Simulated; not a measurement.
# Se4I4Cu4, PBE with spin-orbit coupling: a self-consistent calculation at fixed positions

Program: an electronic-structure code (development build), plane waves with its own PAW datasets. The cell is a known structure type with other elements put in, at an estimated volume. It was generated, and needn't be a real material.

## Input

Lengths are in Å, energies in eV and positions fractional. Keys for the starting density, mixing and convergence are left out.

```yaml
crystal:
  lattice:
    - [8.492778, 0.0, 0.0]
    - [0.0, 4.024917, 0.0]
    - [-0.633898, 0.0, 9.370698]
  atoms:
    - { symbol: Se, position: [0.097, 0.0389, 0.1814] }
    - { symbol: Se, position: [0.403, 0.5389, 0.3186] }
    - { symbol: Se, position: [0.903, 0.9611, 0.8186] }
    - { symbol: Se, position: [0.597, 0.4611, 0.6814] }
    - { symbol: I, position: [0.2758, 0.4894, 0.9181] }
    - { symbol: I, position: [0.2242, 0.9894, 0.5819] }
    - { symbol: I, position: [0.7242, 0.5106, 0.0819] }
    - { symbol: I, position: [0.7758, 0.0106, 0.4181] }
    - { symbol: Cu, position: [0.3579, 0.1378, 0.1392] }
    - { symbol: Cu, position: [0.1421, 0.6378, 0.3608] }
    - { symbol: Cu, position: [0.6421, 0.8622, 0.8608] }
    - { symbol: Cu, position: [0.8579, 0.3622, 0.6392] }
kpoints:
  mp_grid: { grid: [2, 5, 2], shift: [0.5, 0.0, 0.0] }
magnetization:
  noncollinear: true
  spin_orbit: true
scf:
  occupations: { method: methfessel_paxton, width: 0.0105 }
hamiltonian:
  pseudopotentials: { kind: paw_fr }
  xc: pbe
basis:
  ecutwfc: 420
```

## Result

- Free energy: -78439.6052 eV per cell, -6536.6338 eV per atom (its zero depends on the PAW datasets)
- Energy extrapolated to zero smearing: -78439.6050 eV per cell
- Valence electrons: 208
- k-points at the start of the run: 6
- Spin: spinor wavefunctions, with every site's spin moment under 0.01 μB

Electrons near each atom are the smooth valence density's integral over a sphere (radii in Å: Se 1.40, I 1.40, Cu 1.40). The spheres may overlap, only waves up to 11 Å⁻¹ are summed, and the values aren't ionic charges.

| Atom | Electrons |
|---|---|
| Se 1 | 14.86 |
| Se 2 | 14.86 |
| Se 3 | 14.86 |
| Se 4 | 14.86 |
| I 5 | 15.02 |
| I 6 | 15.02 |
| I 7 | 15.02 |
| I 8 | 15.02 |
| Cu 9 | 18.47 |
| Cu 10 | 18.47 |
| Cu 11 | 18.47 |
| Cu 12 | 18.47 |

Long-wave Fourier components of the smooth valence density, as its integral over the cell times exp(-iG·r), in electrons:

| h k l | d, Å | Re | Im |
|---|---|---|---|
| 1 0 -1 | 6.507 | 26.7 | 0.00 |
| 1 0 1 | 6.084 | -60.2 | 0.00 |
| 0 0 2 | 4.685 | -19.1 | 0.00 |
| 2 0 0 | 4.237 | -44.7 | 0.00 |
| 0 1 1 | 3.698 | 4.67 | 0.00 |
| 0 1 -1 | 3.698 | 4.67 | 0.00 |
| 1 1 0 | 3.636 | 20.7 | 0.00 |
| 1 -1 0 | 3.636 | 20.7 | 0.00 |
| 1 1 -1 | 3.423 | -42.3 | 0.00 |
| 1 -1 -1 | 3.423 | 42.3 | 0.00 |
| 1 1 1 | 3.357 | -14.7 | 0.00 |
| 1 -1 1 | 3.357 | 14.7 | 0.00 |
| 2 0 -2 | 3.254 | -42.4 | 0.00 |
| 0 1 2 | 3.053 | -49.5 | 0.00 |

This state isn't known to be the ground state.
